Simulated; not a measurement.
# LaZn, a composed functional: a self-consistent calculation at fixed positions

Program: an electronic-structure code (development build), plane waves with its own PAW datasets. The cell is a known structure type with other elements put in, at an estimated volume. It was generated, and needn't be a real material.

## Input

Lengths are in Å, energies in eV and positions fractional. Keys for the starting density, mixing and convergence are left out.

```yaml
crystal:
  lattice:
    - [3.83723, 0.0, 0.0]
    - [0.0, 3.83723, 0.0]
    - [0.0, 0.0, 3.83723]
  atoms:
    - { symbol: La, position: [0.0, 0.0, 0.0] }
    - { symbol: Zn, position: [0.5, 0.5, 0.5] }
kpoints:
  mp_grid: { grid: [3, 3, 3], shift: [0, 0, 0] }
magnetization:
  spin_polarized: false
scf:
  occupations: { method: fermi_dirac }
hamiltonian:
  pseudopotentials: { kind: paw }
  xc:
    exchange: pbe
    correlation: pbe
    exx: { coeff: 0.376, omega: 0.234 }
basis:
  ecutwfc: 420
```

## Result

The hybrid ran on the mesh above. Its free energy and density were then corrected to a 5×5×5 mesh, by adding the change that a PBE run showed between the two meshes.

- Free energy: -9576.4267 eV per cell, -4788.2133 eV per atom (its zero depends on the PAW datasets)
- Valence electrons: 23
- k-points at the start of the run: 4
- Spin: not polarised

Electrons near each atom are the smooth valence density's integral over a sphere (radii in Å: La 1.40, Zn 1.40). The spheres may overlap, only waves up to 11 Å⁻¹ are summed, and the values aren't ionic charges.

| Atom | Electrons |
|---|---|
| La 1 | 8.09 |
| Zn 2 | 11.14 |

Long-wave Fourier components of the smooth valence density, as its integral over the cell times exp(-iG·r), in electrons:

| h k l | d, Å | Re | Im |
|---|---|---|---|
| 0 0 1 | 3.837 | -3.96 | 0.00 |
| 0 1 0 | 3.837 | -3.96 | 0.00 |
| 1 0 0 | 3.837 | -3.96 | 0.00 |
| 0 1 1 | 2.713 | 11.2 | 0.00 |
| 0 1 -1 | 2.713 | 11.2 | 0.00 |
| 1 0 1 | 2.713 | 11.2 | 0.00 |
| 1 0 -1 | 2.713 | 11.2 | 0.00 |
| 1 1 0 | 2.713 | 11.2 | 0.00 |
| 1 -1 0 | 2.713 | 11.2 | 0.00 |
| 1 1 1 | 2.215 | -4.84 | 0.00 |
| 1 1 -1 | 2.215 | -4.84 | 0.00 |
| 1 -1 1 | 2.215 | -4.84 | 0.00 |
| 1 -1 -1 | 2.215 | -4.84 | 0.00 |
| 0 0 2 | 1.919 | 7.44 | 0.00 |

This state isn't known to be the ground state.
